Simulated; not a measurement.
# PrSeYb2Si4, PBE: a self-consistent calculation at fixed positions

Program: an electronic-structure code (development build), plane waves with its own PAW datasets. The cell is a stack of two films. It was generated, and needn't be a real material.

## Input

Lengths are in Å, energies in eV and positions fractional. Keys for the starting density, mixing and convergence are left out.

```yaml
crystal:
  lattice:
    - [4.296036, 0.001957, -0.006161]
    - [2.146324, -3.702482, -0.002993]
    - [-0.016119, -0.000263, 11.259022]
  atoms:
    - { symbol: Pr, position: [0.838889, 0.940249, 0.075579], spin: 2.0 }
    - { symbol: Se, position: [0.489566, 0.627025, 0.227563] }
    - { symbol: Yb, position: [0.557417, 0.950448, 0.485395], spin: 1.0 }
    - { symbol: Yb, position: [0.870312, 0.294825, 0.800149], spin: 1.0 }
    - { symbol: Si, position: [0.866197, 0.29046, 0.563731] }
    - { symbol: Si, position: [0.220553, 0.603476, 0.879924] }
    - { symbol: Si, position: [0.199736, 0.631782, 0.404759] }
    - { symbol: Si, position: [0.531035, 0.986413, 0.726567] }
kpoints:
  mp_grid: { grid: [5, 5, 2], shift: [0.0, 0.0, 0.5] }
magnetization:
  spin_polarized: true
scf:
  occupations: { method: fermi_dirac }
hamiltonian:
  pseudopotentials: { kind: paw }
  xc: pbe
basis:
  ecutwfc: 420
```

## Result

- Free energy: -42536.8790 eV per cell, -5317.1099 eV per atom (its zero depends on the PAW datasets)
- Energy extrapolated to zero smearing: -42536.7229 eV per cell
- Valence electrons: 93
- k-points at the start of the run: 25
- Spin: collinear
- Total spin moment of the cell: about 2.4 μB

Electrons near each atom are the smooth valence density's integral over a sphere (radii in Å: Pr 1.40, Se 1.40, Yb 1.40, Si 1.40). The spheres may overlap, only waves up to 11 Å⁻¹ are summed, and the values aren't ionic charges. The spin moments are the program's own, from other spheres that don't overlap.

| Atom | Electrons | Spin moment, μB |
|---|---|---|
| Pr 1 | 10.47 | 2.17 |
| Se 2 | 15.13 | -0.02 |
| Yb 3 | 22.51 | 0.00 |
| Yb 4 | 22.55 | -0.01 |
| Si 5 | 3.34 | 0.00 |
| Si 6 | 3.44 | -0.01 |
| Si 7 | 3.40 | 0.01 |
| Si 8 | 3.34 | 0.01 |

Long-wave Fourier components of the smooth valence density, as its integral over the cell times exp(-iG·r), in electrons:

| h k l | d, Å | Re | Im |
|---|---|---|---|
| 0 0 1 | 11.259 | -7.26 | 4.61 |
| 0 0 2 | 5.630 | -3.64 | 7.00 |
| 0 0 3 | 3.753 | -37.4 | -12.0 |
| 1 0 0 | 3.718 | -12.6 | 23.4 |
| 1 1 0 | 3.715 | 2.40 | -14.1 |
| 0 1 0 | 3.704 | 9.18 | 0.28 |
| 1 0 -1 | 3.533 | 31.6 | -20.5 |
| 1 1 -1 | 3.530 | 12.3 | 0.58 |
| 1 0 1 | 3.528 | 10.7 | 23.9 |
| 1 1 1 | 3.525 | 32.4 | 0.14 |
| 0 1 1 | 3.518 | 12.9 | -5.98 |
| 0 1 -1 | 3.518 | -40.8 | -6.30 |
| 1 0 -2 | 3.106 | -8.84 | -5.47 |
| 1 1 -2 | 3.104 | -37.2 | 23.1 |

This state isn't known to be the ground state. An open f shell has many self-consistent states, and a run often ends in a higher one.
